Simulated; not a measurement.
# Au2Ag2, a composed functional: a self-consistent calculation at fixed positions

Program: an electronic-structure code (development build), plane waves with its own PAW datasets. The cell is a known structure type with other elements put in, at an estimated volume, with no exact symmetry. It was generated, and needn't be a real material.

## Input

Lengths are in Å, energies in eV and positions fractional. Keys for the starting density, mixing and convergence are left out.

```yaml
crystal:
  lattice:
    - [2.91743137, 0.00107886, -0.00403554]
    - [0.00140043, 3.70018916, 0.0227612]
    - [-0.00889288, 0.03863737, 6.28303794]
  atoms:
    - { symbol: Au, position: [0.489939, 0.510891, 0.774657] }
    - { symbol: Ag, position: [0.507392, 0.001248, 0.539173] }
    - { symbol: Ag, position: [0.991809, 0.504604, 0.468012] }
    - { symbol: Au, position: [0.994928, 0.001025, 0.219575] }
kpoints:
  mp_grid: { grid: [6, 5, 3], shift: [0.5, 0.5, 0.0] }
magnetization:
  spin_polarized: false
scf:
  occupations: { method: methfessel_paxton, width: 0.1243 }
  lower_state_search: "off"
hamiltonian:
  pseudopotentials: { kind: paw }
  xc:
    exchange: { pbe: { weight: 1.0, kappa: 0.815, mu: 0.1432 } }
    correlation: { pbe: { weight: 1.0, beta: 0.0519 } }
basis:
  ecutwfc: 420
```

## Result

- Free energy: -41135.9770 eV per cell, -10283.9942 eV per atom (its zero depends on the PAW datasets)
- Energy extrapolated to zero smearing: -41135.9757 eV per cell
- Valence electrons: 76
- k-points at the start of the run: 45
- Spin: not polarised

Electrons near each atom are the smooth valence density's integral over a sphere (radii in Å: Au 1.40, Ag 1.40). The spheres may overlap, only waves up to 11 Å⁻¹ are summed, and the values aren't ionic charges.

| Atom | Electrons |
|---|---|
| Au 1 | 18.28 |
| Ag 2 | 19.29 |
| Ag 3 | 19.29 |
| Au 4 | 18.14 |

Long-wave Fourier components of the smooth valence density, as its integral over the cell times exp(-iG·r), in electrons:

| h k l | d, Å | Re | Im |
|---|---|---|---|
| 0 0 1 | 6.283 | -27.6 | 0.86 |
| 0 1 0 | 3.700 | 0.03 | 1.15 |
| 0 1 1 | 3.205 | -0.24 | -18.7 |
| 0 1 -1 | 3.171 | 1.38 | 18.2 |
| 0 0 2 | 3.141 | 0.50 | -1.90 |
| 1 0 0 | 2.917 | 0.01 | 0.85 |
| 1 0 -1 | 2.649 | -0.69 | 24.3 |
| 1 0 1 | 2.643 | 1.22 | -26.5 |
| 0 1 2 | 2.409 | -0.56 | -15.4 |
| 0 1 -2 | 2.380 | 0.17 | 14.5 |
| 1 1 0 | 2.292 | -2.32 | 0.49 |
| 1 -1 0 | 2.290 | -2.38 | 1.06 |
| 1 -1 -1 | 2.158 | 21.6 | 1.02 |
| 1 1 1 | 2.157 | 20.7 | -0.60 |

This state isn't known to be the ground state.
